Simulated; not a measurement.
# Nd2Bi2, PBE: a self-consistent calculation at fixed positions

Program: an electronic-structure code (development build), plane waves with its own PAW datasets. The cell is a known structure type with other elements put in, at an estimated volume. It was generated, and needn't be a real material.

## Input

Lengths are in Å, energies in eV and positions fractional. Keys for the starting density, mixing and convergence are left out.

```yaml
crystal:
  lattice:
    - [5.196809, 0.0, 0.0]
    - [2.598404, -6.139325, 0.0]
    - [0.0, 0.0, -4.506135]
  atoms:
    - { symbol: Nd, position: [0.138, 0.724, 0.75] }
    - { symbol: Nd, position: [0.862, 0.276, 0.25] }
    - { symbol: Bi, position: [0.43, 0.14, 0.75] }
    - { symbol: Bi, position: [0.57, 0.86, 0.25] }
kpoints:
  mp_grid: { grid: [4, 3, 4], shift: [0.0, 0.0, 0.0] }
magnetization:
  spin_polarized: false
scf:
  occupations: { method: tetrahedron }
  lower_state_search: "off"
hamiltonian:
  pseudopotentials: { kind: paw }
  xc: pbe
basis:
  ecutwfc: 420
```

## Result

- Free energy: -39452.0807 eV per cell, -9863.0202 eV per atom (its zero depends on the PAW datasets)
- Valence electrons: 58
- k-points at the start of the run: 21
- Spin: not polarised

Electrons near each atom are the smooth valence density's integral over a sphere (radii in Å: Nd 1.40, Bi 1.40). The spheres may overlap, only waves up to 11 Å⁻¹ are summed, and the values aren't ionic charges.

| Atom | Electrons |
|---|---|
| Nd 1 | 11.45 |
| Nd 2 | 11.45 |
| Bi 3 | 12.98 |
| Bi 4 | 12.98 |

Long-wave Fourier components of the smooth valence density, as its integral over the cell times exp(-iG·r), in electrons:

| h k l | d, Å | Re | Im |
|---|---|---|---|
| 0 1 0 | 6.139 | 12.4 | 0.00 |
| 1 0 0 | 4.786 | -7.67 | 0.00 |
| 1 1 0 | 4.786 | -7.70 | 0.00 |
| 0 1 1 | 3.633 | -1.21 | 0.00 |
| 0 1 -1 | 3.633 | 1.21 | 0.00 |
| 1 0 1 | 3.281 | 18.3 | 0.00 |
| 1 0 -1 | 3.281 | -18.3 | 0.00 |
| 1 1 1 | 3.281 | -18.3 | 0.00 |
| 1 1 -1 | 3.281 | 18.3 | 0.00 |
| 1 -1 0 | 3.215 | -16.2 | 0.00 |
| 1 2 0 | 3.215 | -16.2 | 0.00 |
| 0 2 0 | 3.070 | -15.8 | 0.00 |
| 1 2 1 | 2.617 | -18.6 | 0.00 |
| 1 2 -1 | 2.617 | 18.6 | 0.00 |

A later search on this cell and these settings reached a state 1.6 meV per atom lower, so the state above isn't the ground state.
